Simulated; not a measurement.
# MoO6CoSr2, a composed functional: a self-consistent calculation at fixed positions

Program: an electronic-structure code (development build), plane waves with its own PAW datasets. The cell is a slab in vacuum. It was generated, and needn't be a real material.

## Input

Lengths are in Å, energies in eV and positions fractional. Keys for the starting density, mixing and convergence are left out.

```yaml
crystal:
  lattice:
    - [5.714496, 0.0, 0.0]
    - [2.677312, 4.880714, 0.0]
    - [0.0, 0.0, 20.61227534]
  atoms:
    - { symbol: Mo, position: [0.05534, 0.012843, 0.41237563] }
    - { symbol: O, position: [0.585641, 0.460101, 0.58245554] }
    - { symbol: O, position: [0.871144, 0.371986, 0.47482875] }
    - { symbol: O, position: [0.911045, 0.842527, 0.46806216] }
    - { symbol: O, position: [0.572994, 0.997994, 0.58041105] }
    - { symbol: O, position: [0.404368, 0.783548, 0.47312559] }
    - { symbol: O, position: [0.020182, 0.502007, 0.57583274] }
    - { symbol: Co, position: [0.762466, 0.657041, 0.52968045] }
    - { symbol: Sr, position: [0.363387, 0.315165, 0.46959291] }
    - { symbol: Sr, position: [0.072532, 0.99365, 0.58762437] }
kpoints:
  mp_grid: { grid: [4, 4, 1], shift: [0.0, 0.5, 0.0] }
magnetization:
  spin_polarized: false
scf:
  occupations: { method: cold, width: 0.0772 }
  lower_state_search: "off"
hamiltonian:
  pseudopotentials: { kind: paw }
  xc: { exchange: { b88: 0.46, rpbe: 0.54 }, correlation: pbe }
efield:
  axis: 3
  dipole_correction: true
basis:
  ecutwfc: 420
```

## Result

- Free energy: -20614.8839 eV per cell, -2061.4884 eV per atom (its zero depends on the PAW datasets)
- Energy extrapolated to zero smearing: -20614.8816 eV per cell
- Valence electrons: 87
- k-points at the start of the run: 8
- Spin: not polarised

Electrons near each atom are the smooth valence density's integral over a sphere (radii in Å: Mo 1.40, O 0.95, Co 1.39, Sr 1.40). The spheres may overlap, only waves up to 11 Å⁻¹ are summed, and the values aren't ionic charges.

| Atom | Electrons |
|---|---|
| Mo 1 | 12.54 |
| O 2 | 5.38 |
| O 3 | 5.59 |
| O 4 | 5.62 |
| O 5 | 5.44 |
| O 6 | 5.50 |
| O 7 | 5.69 |
| Co 8 | 18.06 |
| Sr 9 | 8.00 |
| Sr 10 | 7.92 |

Long-wave Fourier components of the smooth valence density, as the integral over the cell of the density times exp(-iG·r), in electrons:

| h k l | d, Å | Re | Im |
|---|---|---|---|
| 0 0 1 | 20.612 | -79.6 | 4.70 |
| 0 0 2 | 10.306 | 60.1 | -8.00 |
| 0 0 3 | 6.871 | -34.9 | 8.75 |
| 0 0 4 | 5.153 | 11.2 | -6.52 |
| 1 0 0 | 5.010 | 12.6 | 11.1 |
| 0 1 0 | 4.881 | 1.68 | 10.2 |
| 1 0 1 | 4.868 | -16.3 | -15.3 |
| 1 0 -1 | 4.868 | -5.06 | -7.11 |
| 1 1 0 | 4.852 | -2.58 | -11.6 |
| 0 1 1 | 4.749 | -1.98 | -15.8 |
| 0 1 -1 | 4.749 | 2.29 | -4.43 |
| 1 1 1 | 4.723 | 4.40 | 4.33 |
| 1 1 -1 | 4.723 | 3.95 | 17.0 |
| 1 0 2 | 4.506 | 16.0 | 18.1 |

This state isn't known to be the ground state. Spin polarisation was switched off, and a magnetic state may lie much lower.
